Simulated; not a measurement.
# F12K2Ta2, PBE: a self-consistent calculation at fixed positions

Program: an electronic-structure code (development build), plane waves with its own PAW datasets. The cell is a known structure type with other elements put in, then strained and with its atoms displaced. It was generated, and needn't be a real material.

## Input

Lengths are in Å, energies in eV and positions fractional. Keys for the starting density, mixing and convergence are left out.

```yaml
crystal:
  lattice:
    - [5.155857, 0.03411, -0.001032]
    - [0.03411, 5.073469, -0.151627]
    - [-0.002003, -0.29418, 10.163364]
  atoms:
    - { symbol: F, position: [0.276297, 0.130578, 0.107075] }
    - { symbol: F, position: [0.122788, 0.716171, 0.890309] }
    - { symbol: F, position: [0.725551, 0.865844, 0.110958] }
    - { symbol: F, position: [0.858187, 0.270754, 0.891803] }
    - { symbol: F, position: [0.725469, 0.125707, 0.611758] }
    - { symbol: F, position: [0.863996, 0.728893, 0.385646] }
    - { symbol: F, position: [0.284356, 0.876827, 0.610404] }
    - { symbol: F, position: [0.136496, 0.27357, 0.389068] }
    - { symbol: F, position: [0.298014, 0.706043, 0.252292] }
    - { symbol: F, position: [0.716106, 0.713115, 0.751322] }
    - { symbol: F, position: [0.706616, 0.290094, 0.250601] }
    - { symbol: F, position: [0.294008, 0.283494, 0.750498] }
    - { symbol: K, position: [0.510788, 0.497215, 0.002268] }
    - { symbol: K, position: [0.496334, 0.506063, 0.501711] }
    - { symbol: Ta, position: [0.998054, 0.010791, 0.251408] }
    - { symbol: Ta, position: [0.999705, 0.997203, 0.752835] }
kpoints:
  mp_grid: { grid: [4, 4, 2], shift: [0.5, 0.0, 0.5] }
magnetization:
  spin_polarized: false
scf:
  occupations: { method: fermi_dirac }
  lower_state_search: "off"
hamiltonian:
  pseudopotentials: { kind: paw }
  xc: pbe
basis:
  ecutwfc: 420
```

## Result

- Free energy: -32653.1908 eV per cell, -2040.8244 eV per atom (its zero depends on the PAW datasets)
- Energy extrapolated to zero smearing: -32653.1908 eV per cell
- Valence electrons: 128
- k-points at the start of the run: 16
- Spin: not polarised

Electrons near each atom are the smooth valence density's integral over a sphere (radii in Å: F 0.96, K 1.40, Ta 1.40). The spheres may overlap, only waves up to 11 Å⁻¹ are summed, and the values aren't ionic charges.

| Atom | Electrons |
|---|---|
| F 1 | 6.63 |
| F 2 | 6.63 |
| F 3 | 6.65 |
| F 4 | 6.67 |
| F 5 | 6.63 |
| F 6 | 6.63 |
| F 7 | 6.65 |
| F 8 | 6.67 |
| F 9 | 6.63 |
| F 10 | 6.66 |
| F 11 | 6.66 |
| F 12 | 6.65 |
| K 13 | 7.89 |
| K 14 | 7.88 |
| Ta 15 | 10.78 |
| Ta 16 | 10.79 |

Long-wave Fourier components of the smooth valence density, as its integral over the cell times exp(-iG·r), in electrons:

| h k l | d, Å | Re | Im |
|---|---|---|---|
| 0 0 1 | 10.150 | 0.39 | -0.14 |
| 1 0 0 | 5.155 | 10.7 | 1.16 |
| 0 0 2 | 5.075 | -21.3 | 0.53 |
| 0 1 0 | 5.067 | 12.3 | -0.36 |
| 0 1 -1 | 4.644 | -0.17 | -1.14 |
| 1 0 1 | 4.597 | 0.51 | 1.39 |
| 1 0 -1 | 4.596 | 0.76 | 0.75 |
| 0 1 1 | 4.430 | -0.87 | 0.34 |
| 0 1 -2 | 3.696 | -18.7 | 19.5 |
| 1 1 0 | 3.638 | 22.0 | 0.09 |
| 1 0 2 | 3.617 | -18.6 | 19.9 |
| 1 0 -2 | 3.616 | -18.1 | -20.6 |
| 1 -1 0 | 3.590 | 23.6 | 0.07 |
| 0 1 2 | 3.485 | -18.0 | -19.0 |

This state isn't known to be the ground state.
